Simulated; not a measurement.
# V2Ca4O6Cl2, PBE: a self-consistent calculation at fixed positions

Program: an electronic-structure code (development build), plane waves with its own PAW datasets. The cell is a known structure type with other elements put in, at an estimated volume. It was generated, and needn't be a real material.

## Input

Lengths are in Å, energies in eV and positions fractional. Keys for the starting density, mixing and convergence are left out.

```yaml
crystal:
  lattice:
    - [3.86366499, 0.0, 0.0]
    - [0.0, 3.86366499, 0.0]
    - [0.0, 0.0, 13.70556863]
  atoms:
    - { symbol: V, position: [0.25, 0.25, 0.2907], spin: 2.0 }
    - { symbol: V, position: [0.75, 0.75, 0.7093], spin: 2.0 }
    - { symbol: Ca, position: [0.25, 0.25, 0.841] }
    - { symbol: Ca, position: [0.75, 0.75, 0.159] }
    - { symbol: O, position: [0.75, 0.25, 0.2637] }
    - { symbol: O, position: [0.25, 0.75, 0.2637] }
    - { symbol: O, position: [0.25, 0.75, 0.7363] }
    - { symbol: O, position: [0.75, 0.25, 0.7363] }
    - { symbol: Cl, position: [0.25, 0.25, 0.0736] }
    - { symbol: Cl, position: [0.75, 0.75, 0.9264] }
    - { symbol: O, position: [0.25, 0.25, 0.4265] }
    - { symbol: O, position: [0.75, 0.75, 0.5735] }
    - { symbol: Ca, position: [0.25, 0.25, 0.5945] }
    - { symbol: Ca, position: [0.75, 0.75, 0.4055] }
kpoints:
  mp_grid: { grid: [5, 5, 2], shift: [0.5, 0.5, 0.0] }
magnetization:
  spin_polarized: true
scf:
  occupations: { method: fermi_dirac }
hamiltonian:
  pseudopotentials: { kind: paw }
  xc: pbe
basis:
  ecutwfc: 420
```

## Result

- Free energy: -18676.8035 eV per cell, -1334.0574 eV per atom (its zero depends on the PAW datasets)
- Energy extrapolated to zero smearing: -18676.7008 eV per cell
- Valence electrons: 116
- k-points at the start of the run: 12
- Spin: collinear
- Total spin moment of the cell: about 4.0 μB

Electrons near each atom are the smooth valence density's integral over a sphere (radii in Å: V 1.40, Ca 1.40, O 0.95, Cl 1.28). The spheres may overlap, only waves up to 11 Å⁻¹ are summed, and the values aren't ionic charges. The spin moments are the program's own, from other spheres that don't overlap.

| Atom | Electrons | Spin moment, μB |
|---|---|---|
| V 1 | 13.17 | 1.33 |
| V 2 | 13.17 | 1.33 |
| Ca 3 | 8.52 | 0.01 |
| Ca 4 | 8.52 | 0.01 |
| O 5 | 5.74 | 0.00 |
| O 6 | 5.74 | 0.00 |
| O 7 | 5.74 | 0.00 |
| O 8 | 5.74 | 0.00 |
| Cl 9 | 6.26 | 0.00 |
| Cl 10 | 6.26 | 0.00 |
| O 11 | 5.67 | 0.03 |
| O 12 | 5.67 | 0.03 |
| Ca 13 | 8.44 | 0.03 |
| Ca 14 | 8.44 | 0.03 |

Long-wave Fourier components of the smooth valence density, as its integral over the cell times exp(-iG·r), in electrons:

| h k l | d, Å | Re | Im |
|---|---|---|---|
| 0 0 1 | 13.706 | -12.5 | 0.00 |
| 0 0 2 | 6.853 | -29.4 | 0.00 |
| 0 0 3 | 4.569 | 8.33 | 0.00 |
| 0 1 1 | 3.719 | -8.41 | 0.00 |
| 0 1 -1 | 3.719 | 8.41 | 0.00 |
| 1 0 1 | 3.719 | -8.41 | 0.00 |
| 1 0 -1 | 3.719 | 8.41 | 0.00 |
| 0 0 4 | 3.426 | 5.78 | 0.00 |
| 0 1 2 | 3.366 | 9.75 | 0.00 |
| 0 1 -2 | 3.366 | -9.75 | 0.00 |
| 1 0 2 | 3.366 | 9.75 | 0.00 |
| 1 0 -2 | 3.366 | -9.75 | 0.00 |
| 0 1 3 | 2.950 | 8.49 | 0.00 |
| 0 1 -3 | 2.950 | -8.49 | 0.00 |

This state isn't known to be the ground state.
